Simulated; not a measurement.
# Ba4Au4Sb4, a composed functional: a self-consistent calculation at fixed positions

Program: an electronic-structure code (development build), plane waves with its own PAW datasets. The cell is strained, with displaced atoms. It was generated, and needn't be a real material.

## Input

Lengths are in Å, energies in eV and positions fractional. Keys for the starting density, mixing and convergence are left out.

```yaml
crystal:
  lattice:
    - [7.044558, 4.116443, 0.192554]
    - [-2.274408, 3.988655, -0.092986]
    - [0.279984, -0.048915, 9.116024]
  atoms:
    - { symbol: Ba, position: [0.967212, 0.93253, 0.006201] }
    - { symbol: Ba, position: [0.508112, 0.537102, 0.001738] }
    - { symbol: Ba, position: [0.022372, 0.010633, 0.499385] }
    - { symbol: Ba, position: [0.503875, 0.53086, 0.525707] }
    - { symbol: Au, position: [0.201625, 0.579759, 0.244293] }
    - { symbol: Au, position: [0.628499, 0.053448, 0.258303] }
    - { symbol: Au, position: [0.375873, 0.915772, 0.75914] }
    - { symbol: Au, position: [0.833206, 0.592839, 0.740524] }
    - { symbol: Sb, position: [0.112457, 0.51552, 0.774443] }
    - { symbol: Sb, position: [0.671701, 0.986351, 0.728357] }
    - { symbol: Sb, position: [0.343856, 0.966874, 0.288126] }
    - { symbol: Sb, position: [0.846137, 0.54832, 0.246229] }
kpoints:
  mp_grid: { grid: [3, 4, 2], shift: [0.0, 0.0, 0.0] }
magnetization:
  spin_polarized: false
scf:
  occupations: { method: fermi_dirac }
  lower_state_search: "off"
hamiltonian:
  pseudopotentials: { kind: paw }
  xc: { exchange: b88, correlation: lda }
basis:
  ecutwfc: 420
```

## Result

- Free energy: -103538.4671 eV per cell, -8628.2056 eV per atom (its zero depends on the PAW datasets)
- Energy extrapolated to zero smearing: -103538.4351 eV per cell
- Valence electrons: 176
- k-points at the start of the run: 14
- Spin: not polarised

Electrons near each atom are the smooth valence density's integral over a sphere (radii in Å: Ba 1.40, Au 1.40, Sb 1.40). The spheres may overlap, only waves up to 11 Å⁻¹ are summed, and the values aren't ionic charges.

| Atom | Electrons |
|---|---|
| Ba 1 | 7.52 |
| Ba 2 | 7.42 |
| Ba 3 | 7.44 |
| Ba 4 | 7.50 |
| Au 5 | 18.26 |
| Au 6 | 18.07 |
| Au 7 | 18.06 |
| Au 8 | 18.44 |
| Sb 9 | 13.52 |
| Sb 10 | 13.78 |
| Sb 11 | 13.92 |
| Sb 12 | 13.30 |

Long-wave Fourier components of the smooth valence density, as the integral over the cell of the density times exp(-iG·r), in electrons:

| h k l | d, Å | Re | Im |
|---|---|---|---|
| 0 0 1 | 9.103 | -3.00 | 0.99 |
| 1 0 0 | 8.152 | -6.73 | 3.07 |
| 1 0 1 | 6.222 | -5.57 | 4.93 |
| 1 0 -1 | 5.933 | 13.0 | -4.96 |
| 0 1 0 | 4.588 | 1.43 | 31.2 |
| 0 0 2 | 4.551 | -81.7 | 3.21 |
| 0 1 -1 | 4.166 | 3.41 | 4.34 |
| 2 0 0 | 4.076 | -11.6 | 4.51 |
| 1 0 2 | 4.057 | 15.2 | -2.78 |
| 0 1 1 | 4.032 | -15.8 | 1.34 |
| 1 1 0 | 4.019 | -26.6 | 6.46 |
| 1 -1 0 | 3.978 | -40.0 | -2.89 |
| 1 0 -2 | 3.895 | -4.97 | -0.52 |
| 2 0 1 | 3.788 | -7.08 | 10.4 |

This state isn't known to be the ground state.
